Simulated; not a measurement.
# ReO6MnSr2, a composed functional: a self-consistent calculation at fixed positions

Program: an electronic-structure code (development build), plane waves with its own PAW datasets. The cell is a known structure type with other elements put in, at an estimated volume. It was generated, and needn't be a real material.

## Input

Lengths are in Å, energies in eV and positions fractional. Keys for the starting density, mixing and convergence are left out.

```yaml
crystal:
  lattice:
    - [0.0, 5.4949411, 0.0]
    - [5.4949411, 0.0, 0.0]
    - [2.74747055, 2.74747055, -3.90765232]
  atoms:
    - { symbol: Re, position: [0.0, 0.0, 0.0] }
    - { symbol: O, position: [0.2466, 0.2466, 0.0] }
    - { symbol: O, position: [0.2466, 0.7534, 0.0] }
    - { symbol: O, position: [0.7534, 0.7534, 0.0] }
    - { symbol: O, position: [0.7534, 0.2466, 0.0] }
    - { symbol: Mn, position: [0.5, 0.5, 0.0] }
    - { symbol: O, position: [0.2471, 0.2471, 0.5058] }
    - { symbol: O, position: [0.7529, 0.7529, 0.4942] }
    - { symbol: Sr, position: [0.75, 0.25, 0.5] }
    - { symbol: Sr, position: [0.25, 0.75, 0.5] }
kpoints:
  mp_grid: { grid: [4, 4, 5], shift: [0.5, 0.5, 0.5] }
magnetization:
  spin_polarized: false
scf:
  occupations: { method: cold, width: 0.0247 }
  lower_state_search: "off"
hamiltonian:
  pseudopotentials: { kind: paw }
  xc: { exchange: { rpbe: 0.25, pbe: 0.75 }, correlation: pbe }
basis:
  ecutwfc: 420
```

## Result

- Free energy: -25276.6820 eV per cell, -2527.6682 eV per atom (its zero depends on the PAW datasets)
- Energy extrapolated to zero smearing: -25276.6818 eV per cell
- Valence electrons: 86
- k-points at the start of the run: 26
- Spin: not polarised

Electrons near each atom are the smooth valence density's integral over a sphere (radii in Å: Re 1.40, O 0.95, Mn 1.40, Sr 1.40). The spheres may overlap, only waves up to 11 Å⁻¹ are summed, and the values aren't ionic charges.

| Atom | Electrons |
|---|---|
| Re 1 | 14.78 |
| O 2 | 5.77 |
| O 3 | 5.77 |
| O 4 | 5.77 |
| O 5 | 5.77 |
| Mn 6 | 15.37 |
| O 7 | 5.76 |
| O 8 | 5.76 |
| Sr 9 | 8.06 |
| Sr 10 | 8.06 |

Long-wave Fourier components of the smooth valence density, as its integral over the cell times exp(-iG·r), in electrons:

| h k l | d, Å | Re | Im |
|---|---|---|---|
| 0 1 0 | 4.495 | -0.80 | 0.00 |
| 0 1 1 | 4.495 | -0.80 | 0.00 |
| 1 0 0 | 4.495 | -0.80 | 0.00 |
| 1 0 1 | 4.495 | -0.80 | 0.00 |
| 0 0 1 | 3.908 | 20.0 | 0.00 |
| 1 1 1 | 3.885 | 20.0 | 0.00 |
| 1 -1 0 | 3.885 | 20.0 | 0.00 |
| 1 1 0 | 2.755 | 16.9 | 0.00 |
| 1 1 2 | 2.755 | 16.9 | 0.00 |
| 1 -1 1 | 2.755 | 16.9 | 0.00 |
| 1 -1 -1 | 2.755 | 16.9 | 0.00 |
| 0 2 1 | 2.748 | 16.9 | 0.00 |
| 2 0 1 | 2.748 | 16.9 | 0.00 |
| 0 1 2 | 2.354 | -2.84 | 0.00 |

This state isn't known to be the ground state.
